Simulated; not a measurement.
# EuCeSi2K2S8, a composed functional: a self-consistent calculation at fixed positions

Program: an electronic-structure code (development build), plane waves with its own PAW datasets. The cell is a crystal's, with a point defect. It was generated, and needn't be a real material.

## Input

Lengths are in Å, energies in eV and positions fractional. Keys for the starting density, mixing and convergence are left out.

```yaml
crystal:
  lattice:
    - [6.57907, -0.060355, 0.041277]
    - [-0.06182, 6.799632, -0.206897]
    - [-2.632957, -0.231695, 8.099084]
  atoms:
    - { symbol: Eu, position: [0.275856, 0.20769, 0.460978] }
    - { symbol: Ce, position: [0.723414, 0.716032, 0.561148] }
    - { symbol: Si, position: [0.705338, 0.178363, 0.31464] }
    - { symbol: Si, position: [0.279019, 0.686223, 0.684187] }
    - { symbol: K, position: [0.227305, 0.189307, 0.937525] }
    - { symbol: K, position: [0.782943, 0.69442, 0.06973] }
    - { symbol: S, position: [0.493794, 0.951805, 0.711592] }
    - { symbol: S, position: [0.516219, 0.449399, 0.293232] }
    - { symbol: S, position: [0.515049, 0.447867, 0.723171] }
    - { symbol: S, position: [0.481649, 0.946385, 0.274766] }
    - { symbol: S, position: [0.915685, 0.168559, 0.166] }
    - { symbol: S, position: [0.0907, 0.677374, 0.83499] }
    - { symbol: S, position: [0.08581, 0.639134, 0.435398] }
    - { symbol: S, position: [0.91215, 0.13322, 0.560057] }
kpoints:
  mp_grid: { grid: [3, 3, 3], shift: [0.0, 0.0, 0.5] }
magnetization:
  spin_polarized: false
scf:
  occupations: { method: fermi_dirac }
  lower_state_search: "off"
hamiltonian:
  pseudopotentials: { kind: paw }
  xc: { exchange: rpw86, correlation: lyp }
total_charge: 1
basis:
  ecutwfc: 420
```

## Result

- Free energy: -27219.6001 eV per cell, -1944.2571 eV per atom (its zero depends on the PAW datasets)
- Energy extrapolated to zero smearing: -27219.4879 eV per cell
- Valence electrons: 102
- k-points at the start of the run: 14
- Spin: not polarised

Electrons near each atom are the smooth valence density's integral over a sphere (radii in Å: Eu 1.40, Ce 1.40, Si 1.40, K 1.40, S 1.32). The spheres may overlap, only waves up to 11 Å⁻¹ are summed, and the values aren't ionic charges.

| Atom | Electrons |
|---|---|
| Eu 1 | 14.60 |
| Ce 2 | 9.18 |
| Si 3 | 4.01 |
| Si 4 | 4.03 |
| K 5 | 7.79 |
| K 6 | 7.80 |
| S 7 | 5.40 |
| S 8 | 5.37 |
| S 9 | 5.40 |
| S 10 | 5.45 |
| S 11 | 5.36 |
| S 12 | 5.46 |
| S 13 | 5.40 |
| S 14 | 5.41 |

Long-wave Fourier components of the smooth valence density, as its integral over the cell times exp(-iG·r), in electrons:

| h k l | d, Å | Re | Im |
|---|---|---|---|
| 0 0 1 | 8.104 | -21.0 | -0.43 |
| 0 1 0 | 6.789 | 2.63 | -4.51 |
| 1 0 0 | 6.266 | -5.29 | -5.12 |
| 1 0 -1 | 5.902 | 0.69 | 5.22 |
| 0 1 -1 | 5.370 | 7.90 | 8.08 |
| 0 1 1 | 5.053 | -10.4 | 2.24 |
| 1 -1 0 | 4.690 | 19.8 | -5.66 |
| 1 1 0 | 4.524 | -19.9 | -2.70 |
| 1 1 -1 | 4.478 | 5.95 | -2.78 |
| 1 -1 -1 | 4.431 | -4.92 | -0.37 |
| 1 0 1 | 4.357 | 10.9 | 4.68 |
| 0 0 2 | 4.052 | 8.76 | 0.78 |
| 1 0 -2 | 4.003 | -7.83 | -5.36 |
| 1 -1 1 | 3.768 | -3.29 | -1.63 |

This state isn't known to be the ground state.
